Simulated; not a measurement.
# Li2Yb2B4, PBE: a self-consistent calculation at fixed positions

Program: an electronic-structure code (development build), plane waves with its own PAW datasets. The cell is a known structure type with other elements put in, at an estimated volume. It was generated, and needn't be a real material.

## Input

Lengths are in Å, energies in eV and positions fractional. Keys for the starting density, mixing and convergence are left out.

```yaml
crystal:
  lattice:
    - [1.53220816, 2.65386267, 0.0]
    - [-1.53220816, 2.65386267, 0.0]
    - [0.0, 0.0, 10.97252029]
  atoms:
    - { symbol: Li, position: [0.0, 0.0, 0.0] }
    - { symbol: Li, position: [0.0, 0.0, 0.5] }
    - { symbol: Yb, position: [0.3333, 0.3334, 0.75] }
    - { symbol: Yb, position: [0.6666, 0.6667, 0.25] }
    - { symbol: B, position: [0.3333, 0.3334, 0.1285] }
    - { symbol: B, position: [0.6666, 0.6667, 0.6285] }
    - { symbol: B, position: [0.3333, 0.3334, 0.3715] }
    - { symbol: B, position: [0.6667, 0.6667, 0.8715] }
kpoints:
  mp_grid: { grid: [7, 7, 2], shift: [0.0, 0.0, 0.0] }
magnetization:
  spin_polarized: false
scf:
  occupations: { method: fermi_dirac }
hamiltonian:
  pseudopotentials: { kind: paw }
  xc: pbe
basis:
  ecutwfc: 420
```

## Result

- Free energy: -28612.0688 eV per cell, -3576.5086 eV per atom (its zero depends on the PAW datasets)
- Energy extrapolated to zero smearing: -28611.9965 eV per cell
- Valence electrons: 66
- k-points at the start of the run: 50
- Spin: not polarised

Electrons near each atom are the smooth valence density's integral over a sphere (radii in Å: Li 1.40, Yb 1.40, B 1.15). The spheres may overlap, only waves up to 11 Å⁻¹ are summed, and the values aren't ionic charges.

| Atom | Electrons |
|---|---|
| Li 1 | 3.34 |
| Li 2 | 3.34 |
| Yb 3 | 23.04 |
| Yb 4 | 23.04 |
| B 5 | 2.73 |
| B 6 | 2.73 |
| B 7 | 2.73 |
| B 8 | 2.73 |

Long-wave Fourier components of the smooth valence density, as its integral over the cell times exp(-iG·r), in electrons:

| h k l | d, Å | Re | Im |
|---|---|---|---|
| 0 0 2 | 5.486 | -37.5 | 0.00 |
| 0 0 4 | 2.743 | 30.0 | 0.00 |
| 1 1 0 | 2.654 | -13.7 | 0.00 |
| 0 1 0 | 2.654 | -13.7 | 0.01 |
| 1 0 0 | 2.654 | -13.7 | -0.01 |
| 1 1 1 | 2.579 | -23.0 | 0.00 |
| 1 1 -1 | 2.579 | 23.0 | 0.00 |
| 0 1 1 | 2.579 | 23.0 | -0.01 |
| 0 1 -1 | 2.579 | -23.0 | 0.01 |
| 1 0 1 | 2.579 | 23.0 | 0.01 |
| 1 0 -1 | 2.579 | -23.0 | -0.01 |
| 1 1 2 | 2.389 | 17.5 | 0.00 |
| 1 1 -2 | 2.389 | 17.5 | 0.00 |
| 0 1 2 | 2.389 | 17.5 | 0.00 |

This state isn't known to be the ground state.
